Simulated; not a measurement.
# Tl4Pd2Sr2, a composed functional: a self-consistent calculation at fixed positions

Program: an electronic-structure code (development build), plane waves with its own PAW datasets. The cell is strained, with displaced atoms. It was generated, and needn't be a real material.

## Input

Lengths are in Å, energies in eV and positions fractional. Keys for the starting density, mixing and convergence are left out.

```yaml
crystal:
  lattice:
    - [4.592066, -0.001094, 0.000361]
    - [2.297372, -5.616256, -0.001042]
    - [-0.000654, -0.00181, -8.329664]
  atoms:
    - { symbol: Tl, position: [0.132475, 0.70636, 0.442573] }
    - { symbol: Tl, position: [0.829793, 0.296606, 0.95425] }
    - { symbol: Tl, position: [0.817013, 0.291835, 0.554436] }
    - { symbol: Tl, position: [0.114221, 0.717798, 0.025248] }
    - { symbol: Pd, position: [0.258843, 0.45734, 0.76562] }
    - { symbol: Pd, position: [0.709724, 0.566711, 0.258675] }
    - { symbol: Sr, position: [0.467363, 0.106396, 0.252557] }
    - { symbol: Sr, position: [0.530243, 0.869538, 0.773844] }
kpoints:
  mp_grid: { grid: [3, 2, 1], shift: [0, 0, 0] }
magnetization:
  spin_polarized: false
scf:
  occupations: { method: fermi_dirac }
hamiltonian:
  pseudopotentials: { kind: paw }
  xc: { exchange: pbesol, correlation: pbesol, exx: { coeff: 0.217 } }
basis:
  ecutwfc: 420
```

## Result

The hybrid ran on the mesh above. Its free energy and density were then corrected to a 4×3×2 mesh, by adding the change that a PBEsol run showed between the two meshes.

- Free energy: -66194.4175 eV per cell, -8274.3022 eV per atom (its zero depends on the PAW datasets)
- Valence electrons: 108
- k-points at the start of the run: 4
- Spin: not polarised

Electrons near each atom are the smooth valence density's integral over a sphere (radii in Å: Tl 1.40, Pd 1.40, Sr 1.40). The spheres may overlap, only waves up to 11 Å⁻¹ are summed, and the values aren't ionic charges.

| Atom | Electrons |
|---|---|
| Tl 1 | 11.29 |
| Tl 2 | 11.32 |
| Tl 3 | 11.28 |
| Tl 4 | 11.37 |
| Pd 5 | 17.32 |
| Pd 6 | 17.26 |
| Sr 7 | 8.00 |
| Sr 8 | 8.01 |

Long-wave Fourier components of the smooth valence density, as its integral over the cell times exp(-iG·r), in electrons:

| h k l | d, Å | Re | Im |
|---|---|---|---|
| 0 0 1 | 8.330 | 2.72 | 1.12 |
| 0 1 0 | 5.616 | -29.6 | 3.32 |
| 0 1 1 | 4.657 | 11.7 | -1.23 |
| 0 1 -1 | 4.655 | -11.4 | 2.52 |
| 1 1 0 | 4.251 | 6.99 | 2.44 |
| 1 0 0 | 4.250 | 4.66 | 3.14 |
| 0 0 2 | 4.165 | -10.3 | 8.80 |
| 1 1 1 | 3.787 | -14.9 | 2.90 |
| 1 1 -1 | 3.787 | 12.2 | -0.32 |
| 1 0 -1 | 3.786 | -15.7 | -3.68 |
| 1 0 1 | 3.785 | 17.7 | 0.32 |
| 0 1 2 | 3.346 | 5.50 | -4.83 |
| 0 1 -2 | 3.345 | 13.9 | 1.82 |
| 1 1 2 | 2.975 | 23.7 | 2.03 |

This state isn't known to be the ground state.
